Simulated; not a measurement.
# Zr2Os2, PBE: a self-consistent calculation at fixed positions

Program: an electronic-structure code (development build), plane waves with its own PAW datasets. The cell is disordered. It was generated, and needn't be a real material.

## Input

Lengths are in Å, energies in eV and positions fractional. Keys for the starting density, mixing and convergence are left out.

```yaml
crystal:
  lattice:
    - [4.189594, -0.644522, 0.08045]
    - [0.566958, 3.369204, -0.331975]
    - [-0.659635, 0.460747, 3.939165]
  atoms:
    - { symbol: Zr, position: [0.254159, 0.121227, 0.044992] }
    - { symbol: Zr, position: [0.736635, 0.131295, 0.580455] }
    - { symbol: Os, position: [0.880296, 0.626783, 0.189508] }
    - { symbol: Os, position: [0.321709, 0.634505, 0.60684] }
kpoints:
  mp_grid: { grid: [4, 5, 5], shift: [0.0, 0.0, 0.5] }
magnetization:
  spin_polarized: false
scf:
  occupations: { method: fermi_dirac }
  lower_state_search: "off"
hamiltonian:
  pseudopotentials: { kind: paw }
  xc: pbe
basis:
  ecutwfc: 420
```

## Result

- Free energy: -31132.5620 eV per cell, -7783.1405 eV per atom (its zero depends on the PAW datasets)
- Energy extrapolated to zero smearing: -31132.5075 eV per cell
- Valence electrons: 56
- k-points at the start of the run: 51
- Spin: not polarised

Electrons near each atom are the smooth valence density's integral over a sphere (radii in Å: Zr 1.40, Os 1.40). The spheres may overlap, only waves up to 11 Å⁻¹ are summed, and the values aren't ionic charges.

| Atom | Electrons |
|---|---|
| Zr 1 | 11.08 |
| Zr 2 | 11.11 |
| Os 3 | 15.69 |
| Os 4 | 15.73 |

Long-wave Fourier components of the smooth valence density, as its integral over the cell times exp(-iG·r), in electrons:

| h k l | d, Å | Re | Im |
|---|---|---|---|
| 1 0 0 | 4.184 | 2.58 | -2.61 |
| 0 0 1 | 3.968 | -4.06 | -1.90 |
| 0 1 0 | 3.432 | -4.35 | 5.25 |
| 1 0 -1 | 3.143 | -0.41 | 6.87 |
| 1 0 1 | 2.672 | 10.9 | -9.77 |
| 1 1 0 | 2.668 | -0.46 | 2.72 |
| 1 -1 0 | 2.640 | -3.85 | -1.25 |
| 0 1 -1 | 2.606 | 0.18 | -5.08 |
| 0 1 1 | 2.586 | 4.84 | -0.13 |
| 1 1 -1 | 2.334 | -9.64 | -19.2 |
| 1 -1 -1 | 2.302 | 19.2 | -8.47 |
| 1 1 1 | 2.111 | -13.4 | 4.68 |
| 1 -1 1 | 2.107 | -3.86 | -13.7 |
| 2 0 0 | 2.092 | -9.91 | 9.54 |

This state isn't known to be the ground state.
